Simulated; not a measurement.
# I6Tl2Pb2, a composed functional: a self-consistent calculation at fixed positions

Program: an electronic-structure code (development build), plane waves with its own PAW datasets. The cell is strained, with displaced atoms. It was generated, and needn't be a real material.

## Input

Lengths are in Å, energies in eV and positions fractional. Keys for the starting density, mixing and convergence are left out.

```yaml
crystal:
  lattice:
    - [4.620218, -0.033644, -0.00349]
    - [2.364248, -7.507037, 0.015768]
    - [0.008948, 0.027901, -12.030448]
  atoms:
    - { symbol: I, position: [0.944729, 0.13612, 0.745637] }
    - { symbol: I, position: [0.128995, 0.847607, 0.244211] }
    - { symbol: Tl, position: [0.224682, 0.508902, 0.736757] }
    - { symbol: Tl, position: [0.736893, 0.5061, 0.258693] }
    - { symbol: I, position: [0.69764, 0.711062, 0.938713] }
    - { symbol: I, position: [0.376631, 0.279376, 0.45683] }
    - { symbol: I, position: [0.35939, 0.285605, 0.051608] }
    - { symbol: I, position: [0.586341, 0.720511, 0.567647] }
    - { symbol: Pb, position: [0.989302, 0.998616, 0.003348] }
    - { symbol: Pb, position: [0.033062, 0.985642, 0.526287] }
kpoints:
  mp_grid: { grid: [4, 3, 2], shift: [0.5, 0.0, 0.0] }
magnetization:
  spin_polarized: false
scf:
  occupations: { method: gaussian, width: 0.1806 }
  lower_state_search: "off"
hamiltonian:
  pseudopotentials: { kind: paw }
  xc:
    exchange: { pbe: { weight: 1.0, kappa: 0.496, mu: 0.1501 } }
    correlation: pbe
basis:
  ecutwfc: 420
```

## Result

- Free energy: -90851.5424 eV per cell, -9085.1542 eV per atom (its zero depends on the PAW datasets)
- Energy extrapolated to zero smearing: -90851.5424 eV per cell
- Valence electrons: 156
- k-points at the start of the run: 12
- Spin: not polarised

Electrons near each atom are the smooth valence density's integral over a sphere (radii in Å: I 1.40, Tl 1.40, Pb 1.40). The spheres may overlap, only waves up to 11 Å⁻¹ are summed, and the values aren't ionic charges.

| Atom | Electrons |
|---|---|
| I 1 | 15.09 |
| I 2 | 15.07 |
| Tl 3 | 11.11 |
| Tl 4 | 11.10 |
| I 5 | 15.07 |
| I 6 | 15.05 |
| I 7 | 15.06 |
| I 8 | 15.11 |
| Pb 9 | 11.84 |
| Pb 10 | 11.92 |

Long-wave Fourier components of the smooth valence density, as the integral over the cell of the density times exp(-iG·r), in electrons:

| h k l | d, Å | Re | Im |
|---|---|---|---|
| 0 0 1 | 12.030 | -1.35 | 5.14 |
| 0 1 0 | 7.490 | 7.87 | 3.14 |
| 0 1 -1 | 6.372 | -2.65 | -1.97 |
| 0 1 1 | 6.345 | 3.43 | 2.40 |
| 0 0 2 | 6.015 | 16.3 | -8.76 |
| 0 1 -2 | 4.701 | 13.8 | -0.38 |
| 0 1 2 | 4.679 | 14.4 | -8.63 |
| 1 1 0 | 4.433 | 12.8 | -3.00 |
| 1 0 0 | 4.397 | 8.57 | -6.50 |
| 1 1 1 | 4.160 | -2.25 | 2.72 |
| 1 1 -1 | 4.159 | -9.88 | 8.49 |
| 1 0 1 | 4.133 | -0.66 | 12.4 |
| 1 0 -1 | 4.126 | 15.4 | 1.18 |
| 0 0 3 | 4.010 | 4.24 | 7.98 |

This state isn't known to be the ground state.
